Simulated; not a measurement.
# Tm2I2O2, PBE: a self-consistent calculation at fixed positions

Program: an electronic-structure code (development build), plane waves with its own PAW datasets. The cell is a crystal's, with a point defect. It was generated, and needn't be a real material.

## Input

Lengths are in Å, energies in eV and positions fractional. Keys for the starting density, mixing and convergence are left out.

```yaml
crystal:
  lattice:
    - [3.924018, 0.070371, -0.004673]
    - [0.070371, 4.045033, 0.009275]
    - [-0.011019, 0.021869, 9.179811]
  atoms:
    - { symbol: Tm, position: [0.995231, 0.501026, 0.127286], spin: 2.0 }
    - { symbol: I, position: [0.495337, 0.005325, 0.876364] }
    - { symbol: O, position: [0.99858, 0.019689, 0.996348] }
    - { symbol: O, position: [0.514759, 0.473705, 0.002308] }
    - { symbol: I, position: [0.003953, 0.483242, 0.686107] }
    - { symbol: Tm, position: [0.5047, 0.007505, 0.33115], spin: -2.0 }
kpoints:
  mp_grid: { grid: [5, 5, 2], shift: [0.5, 0.0, 0.5] }
magnetization:
  spin_polarized: true
scf:
  occupations: { method: cold, width: 0.2314 }
hamiltonian:
  pseudopotentials: { kind: paw }
  xc: pbe
basis:
  ecutwfc: 420
```

## Result

- Free energy: -41981.6471 eV per cell, -6996.9412 eV per atom (its zero depends on the PAW datasets)
- Energy extrapolated to zero smearing: -41981.6152 eV per cell
- Valence electrons: 92
- k-points at the start of the run: 25
- Spin: collinear
- Total spin moment of the cell: about 0.0 μB

Electrons near each atom are the smooth valence density's integral over a sphere (radii in Å: Tm 1.40, I 1.40, O 0.95). The spheres may overlap, only waves up to 11 Å⁻¹ are summed, and the values aren't ionic charges. The spin moments are the program's own, from other spheres that don't overlap.

| Atom | Electrons | Spin moment, μB |
|---|---|---|
| Tm 1 | 20.97 | 1.39 |
| I 2 | 14.96 | -0.02 |
| O 3 | 5.60 | 0.00 |
| O 4 | 5.62 | 0.00 |
| I 5 | 15.06 | -0.01 |
| Tm 6 | 20.76 | -1.23 |

Long-wave Fourier components of the smooth valence density, as its integral over the cell times exp(-iG·r), in electrons:

| h k l | d, Å | Re | Im |
|---|---|---|---|
| 0 0 1 | 9.180 | 21.3 | -8.77 |
| 0 0 2 | 4.590 | -8.99 | 0.74 |
| 0 1 0 | 4.043 | -0.32 | -3.92 |
| 1 0 0 | 3.922 | 0.33 | 0.94 |
| 0 1 1 | 3.707 | -6.97 | -5.88 |
| 0 1 -1 | 3.694 | -8.51 | 4.41 |
| 1 0 -1 | 3.610 | 6.36 | -4.97 |
| 1 0 1 | 3.603 | 9.01 | 5.95 |
| 0 0 3 | 3.060 | 16.1 | -6.32 |
| 0 1 2 | 3.041 | -0.44 | 47.0 |
| 0 1 -2 | 3.027 | -1.00 | -47.1 |
| 1 0 -2 | 2.986 | 0.52 | 46.3 |
| 1 0 2 | 2.978 | 0.91 | -45.5 |
| 1 1 0 | 2.866 | -41.2 | -0.12 |

A later search on this cell and these settings reached a state 2.4 meV per atom lower, so the state above isn't the ground state. An open f shell has many self-consistent states, and a run often ends in a higher one.
